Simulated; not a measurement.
# Ba4Ti2N6, a composed functional: a self-consistent calculation at fixed positions

Program: an electronic-structure code (development build), plane waves with its own PAW datasets. The cell is a known structure type with other elements put in, then strained and with its atoms displaced. It was generated, and needn't be a real material.

## Input

Lengths are in Å, energies in eV and positions fractional. Keys for the starting density, mixing and convergence are left out.

```yaml
crystal:
  lattice:
    - [6.071543, -0.079045, 0.064602]
    - [2.653553, 5.508536, 0.005597]
    - [2.701085, 0.972051, 6.425982]
  atoms:
    - { symbol: Ba, position: [0.347572, 0.056172, 0.804968] }
    - { symbol: Ba, position: [0.658116, 0.94141, 0.194598] }
    - { symbol: Ba, position: [0.080942, 0.687911, 0.667327] }
    - { symbol: Ba, position: [0.918339, 0.321373, 0.327347] }
    - { symbol: Ti, position: [0.35975, 0.552786, 0.189219] }
    - { symbol: Ti, position: [0.63827, 0.442061, 0.821802] }
    - { symbol: "N", position: [0.121304, 0.861388, 0.24013] }
    - { symbol: "N", position: [0.861932, 0.148068, 0.765802] }
    - { symbol: "N", position: [0.309283, 0.415522, 0.993973] }
    - { symbol: "N", position: [0.695717, 0.579563, 0.005568] }
    - { symbol: "N", position: [0.405659, 0.335745, 0.411515] }
    - { symbol: "N", position: [0.597276, 0.660269, 0.587223] }
kpoints:
  mp_grid: { grid: [4, 4, 3], shift: [0.5, 0.0, 0.0] }
magnetization:
  spin_polarized: false
scf:
  occupations: { method: fermi_dirac, width: 0.0117 }
  lower_state_search: "off"
hamiltonian:
  pseudopotentials: { kind: paw }
  xc: { exchange: { rpw86: 0.49, pbe: 0.51 }, correlation: lda }
basis:
  ecutwfc: 420
```

## Result

- Free energy: -31596.3825 eV per cell, -2633.0319 eV per atom (its zero depends on the PAW datasets)
- Energy extrapolated to zero smearing: -31596.3798 eV per cell
- Valence electrons: 94
- k-points at the start of the run: 24
- Spin: not polarised

Electrons near each atom are the smooth valence density's integral over a sphere (radii in Å: Ba 1.40, Ti 1.40, N 1.02). The spheres may overlap, only waves up to 11 Å⁻¹ are summed, and the values aren't ionic charges.

| Atom | Electrons |
|---|---|
| Ba 1 | 7.45 |
| Ba 2 | 7.46 |
| Ba 3 | 7.47 |
| Ba 4 | 7.48 |
| Ti 5 | 12.42 |
| Ti 6 | 12.59 |
| N 7 | 4.83 |
| N 8 | 4.89 |
| N 9 | 4.93 |
| N 10 | 4.93 |
| N 11 | 4.92 |
| N 12 | 4.85 |

Long-wave Fourier components of the smooth valence density, as its integral over the cell times exp(-iG·r), in electrons:

| h k l | d, Å | Re | Im |
|---|---|---|---|
| 0 0 1 | 6.401 | 8.46 | -0.45 |
| 0 1 0 | 5.479 | -18.7 | -0.40 |
| 1 0 0 | 5.234 | -12.9 | 0.56 |
| 1 0 1 | 4.855 | -16.1 | 0.21 |
| 1 1 1 | 4.840 | 12.2 | -0.06 |
| 1 1 0 | 4.692 | 14.5 | 0.65 |
| 0 1 1 | 4.514 | -0.92 | -0.31 |
| 0 1 -1 | 3.882 | -8.02 | -1.03 |
| 1 0 -1 | 3.549 | 2.02 | 0.98 |
| 1 1 2 | 3.356 | -4.89 | 0.16 |
| 1 -1 0 | 3.258 | 8.77 | -0.62 |
| 1 1 -1 | 3.212 | -6.23 | -0.34 |
| 1 0 2 | 3.208 | -8.64 | -0.31 |
| 0 0 2 | 3.200 | -16.9 | 0.90 |

This state isn't known to be the ground state.
